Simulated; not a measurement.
# In2P4, r2SCAN0: a self-consistent calculation at fixed positions

Program: an electronic-structure code (development build), plane waves with its own PAW datasets. The cell is a known structure type with other elements put in, at an estimated volume. It was generated, and needn't be a real material.

## Input

Lengths are in Å, energies in eV and positions fractional. Keys for the starting density, mixing and convergence are left out.

```yaml
crystal:
  lattice:
    - [5.465187, 0.0, 0.0]
    - [0.0, 6.251411, 0.0]
    - [0.0, 0.0, 3.042589]
  atoms:
    - { symbol: In, position: [0.0, 0.0, 0.0] }
    - { symbol: In, position: [0.5, 0.5, 0.5] }
    - { symbol: P, position: [0.1701, 0.3671, 0.0] }
    - { symbol: P, position: [0.8299, 0.6329, 0.0] }
    - { symbol: P, position: [0.6701, 0.1329, 0.5] }
    - { symbol: P, position: [0.3299, 0.8671, 0.5] }
kpoints:
  mp_grid: { grid: [2, 2, 4], shift: [0, 0, 0] }
magnetization:
  spin_polarized: false
scf:
  occupations: { method: fermi_dirac, width: 0.1014 }
hamiltonian:
  pseudopotentials: { kind: paw }
  xc: r2scan0
basis:
  ecutwfc: 500
```

## Result

The hybrid ran on the mesh above. Its free energy and density were then corrected to a 4×3×6 mesh, by adding the change that an r2SCAN run showed between the two meshes.

- Free energy: -14255.3960 eV per cell, -2375.8993 eV per atom (its zero depends on the PAW datasets)
- Valence electrons: 46
- k-points at the start of the run: 12
- Spin: not polarised

Electrons near each atom are the smooth valence density's integral over a sphere (radii in Å: In 1.40, P 1.39). The spheres may overlap, only waves up to 11 Å⁻¹ are summed, and the values aren't ionic charges.

| Atom | Electrons |
|---|---|
| In 1 | 11.91 |
| In 2 | 11.91 |
| P 3 | 4.60 |
| P 4 | 4.60 |
| P 5 | 4.60 |
| P 6 | 4.60 |

Long-wave Fourier components of the smooth valence density, as its integral over the cell times exp(-iG·r), in electrons:

| h k l | d, Å | Re | Im |
|---|---|---|---|
| 1 1 0 | 4.114 | 15.1 | 0.00 |
| 1 -1 0 | 4.114 | 15.1 | 0.00 |
| 0 2 0 | 3.126 | 14.8 | 0.00 |
| 0 1 1 | 2.736 | 10.2 | 0.00 |
| 0 1 -1 | 2.736 | 10.2 | 0.00 |
| 2 0 0 | 2.733 | 10.7 | 0.00 |
| 1 2 0 | 2.713 | 4.86 | 0.00 |
| 1 -2 0 | 2.713 | -4.86 | 0.00 |
| 1 0 1 | 2.658 | 16.0 | 0.00 |
| 1 0 -1 | 2.658 | 16.0 | 0.00 |
| 2 1 0 | 2.504 | -2.79 | 0.00 |
| 2 -1 0 | 2.504 | 2.79 | 0.00 |
| 1 1 1 | 2.446 | -2.52 | 0.00 |
| 1 1 -1 | 2.446 | -2.52 | 0.00 |

This state isn't known to be the ground state.
